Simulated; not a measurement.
# PbSeSr3, PBE: a self-consistent calculation at fixed positions

Program: an electronic-structure code (development build), plane waves with its own PAW datasets. The cell is a known structure type with other elements put in, at an estimated volume. It was generated, and needn't be a real material.

## Input

Lengths are in Å, energies in eV and positions fractional. Keys for the starting density, mixing and convergence are left out.

```yaml
crystal:
  lattice:
    - [5.40039, 0.0, 0.0]
    - [0.0, 5.40039, 0.0]
    - [0.0, 0.0, 5.40039]
  atoms:
    - { symbol: Pb, position: [0.0, 0.0, 0.0] }
    - { symbol: Se, position: [0.5, 0.5, 0.5] }
    - { symbol: Sr, position: [0.0, 0.5, 0.5] }
    - { symbol: Sr, position: [0.5, 0.0, 0.5] }
    - { symbol: Sr, position: [0.5, 0.5, 0.0] }
kpoints:
  mp_grid: { grid: [4, 4, 4], shift: [0.5, 0.5, 0.5] }
magnetization:
  spin_polarized: false
scf:
  occupations: { method: fermi_dirac }
  lower_state_search: "off"
hamiltonian:
  pseudopotentials: { kind: paw }
  xc: pbe
basis:
  ecutwfc: 420
```

## Result

- Free energy: -28011.6550 eV per cell, -5602.3310 eV per atom (its zero depends on the PAW datasets)
- Energy extrapolated to zero smearing: -28011.6495 eV per cell
- Valence electrons: 60
- k-points at the start of the run: 4
- Spin: not polarised

Electrons near each atom are the smooth valence density's integral over a sphere (radii in Å: Pb 1.40, Se 1.40, Sr 1.40). The spheres may overlap, only waves up to 11 Å⁻¹ are summed, and the values aren't ionic charges.

| Atom | Electrons |
|---|---|
| Pb 1 | 12.01 |
| Se 2 | 15.54 |
| Sr 3 | 8.19 |
| Sr 4 | 8.19 |
| Sr 5 | 8.19 |

Long-wave Fourier components of the smooth valence density, as its integral over the cell times exp(-iG·r), in electrons:

| h k l | d, Å | Re | Im |
|---|---|---|---|
| 0 0 1 | 5.400 | -10.1 | 0.00 |
| 0 1 0 | 5.400 | -10.1 | 0.00 |
| 1 0 0 | 5.400 | -10.1 | 0.00 |
| 0 1 1 | 3.819 | 16.0 | 0.00 |
| 0 1 -1 | 3.819 | 16.0 | 0.00 |
| 1 0 1 | 3.819 | 16.0 | 0.00 |
| 1 0 -1 | 3.819 | 16.0 | 0.00 |
| 1 1 0 | 3.819 | 16.0 | 0.00 |
| 1 -1 0 | 3.819 | 16.0 | 0.00 |
| 1 1 1 | 3.118 | 10.9 | 0.00 |
| 1 1 -1 | 3.118 | 10.9 | 0.00 |
| 1 -1 1 | 3.118 | 10.9 | 0.00 |
| 1 -1 -1 | 3.118 | 10.9 | 0.00 |
| 0 0 2 | 2.700 | 29.0 | 0.00 |

This state isn't known to be the ground state.
